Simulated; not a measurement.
# NaFSe2, PBE: a self-consistent calculation at fixed positions

Program: an electronic-structure code (development build), plane waves with its own PAW datasets. The cell is a known structure type with other elements put in, then strained and with its atoms displaced. It was generated, and needn't be a real material.

## Input

Lengths are in Å, energies in eV and positions fractional. Keys for the starting density, mixing and convergence are left out.

```yaml
crystal:
  lattice:
    - [1.775424, 3.061961, -0.054723]
    - [-1.880834, 3.12282, -0.063689]
    - [0.051469, -2.186126, 6.843341]
  atoms:
    - { symbol: Na, position: [0.48508, 0.486505, 0.491753] }
    - { symbol: F, position: [0.991742, 0.988351, 0.987835] }
    - { symbol: Se, position: [0.263947, 0.269174, 0.789744] }
    - { symbol: Se, position: [0.697221, 0.724213, 0.187522] }
kpoints:
  mp_grid: { grid: [6, 6, 3], shift: [0.0, 0.5, 0.5] }
magnetization:
  spin_polarized: false
scf:
  occupations: { method: gaussian, width: 0.0458 }
  lower_state_search: "off"
hamiltonian:
  pseudopotentials: { kind: paw }
  xc: pbe
basis:
  ecutwfc: 420
```

## Result

- Free energy: -13229.6279 eV per cell, -3307.4070 eV per atom (its zero depends on the PAW datasets)
- Energy extrapolated to zero smearing: -13229.6242 eV per cell
- Valence electrons: 48
- k-points at the start of the run: 54
- Spin: not polarised

Electrons near each atom are the smooth valence density's integral over a sphere (radii in Å: Na 1.40, F 0.96, Se 1.40). The spheres may overlap, only waves up to 11 Å⁻¹ are summed, and the values aren't ionic charges.

| Atom | Electrons |
|---|---|
| Na 1 | 8.36 |
| F 2 | 6.57 |
| Se 3 | 14.60 |
| Se 4 | 14.59 |

Long-wave Fourier components of the smooth valence density, as its integral over the cell times exp(-iG·r), in electrons:

| h k l | d, Å | Re | Im |
|---|---|---|---|
| 0 0 1 | 6.800 | 7.60 | 0.74 |
| 0 0 2 | 3.400 | -5.86 | -1.06 |
| 0 1 0 | 3.144 | -4.37 | -0.26 |
| 1 1 -1 | 3.072 | -0.55 | -0.53 |
| 0 1 -1 | 3.067 | -9.35 | 1.30 |
| 1 0 0 | 3.058 | -5.76 | -0.88 |
| 1 0 -1 | 2.979 | -9.33 | -0.93 |
| 1 1 0 | 2.927 | -7.99 | -1.01 |
| 1 1 -2 | 2.687 | 30.5 | 0.33 |
| 0 1 1 | 2.679 | 29.1 | 3.25 |
| 1 0 1 | 2.631 | 27.9 | 4.85 |
| 0 1 -2 | 2.543 | -10.4 | 0.82 |
| 1 0 -2 | 2.487 | -9.17 | -0.24 |
| 1 1 1 | 2.420 | -12.4 | -2.86 |

This state isn't known to be the ground state.
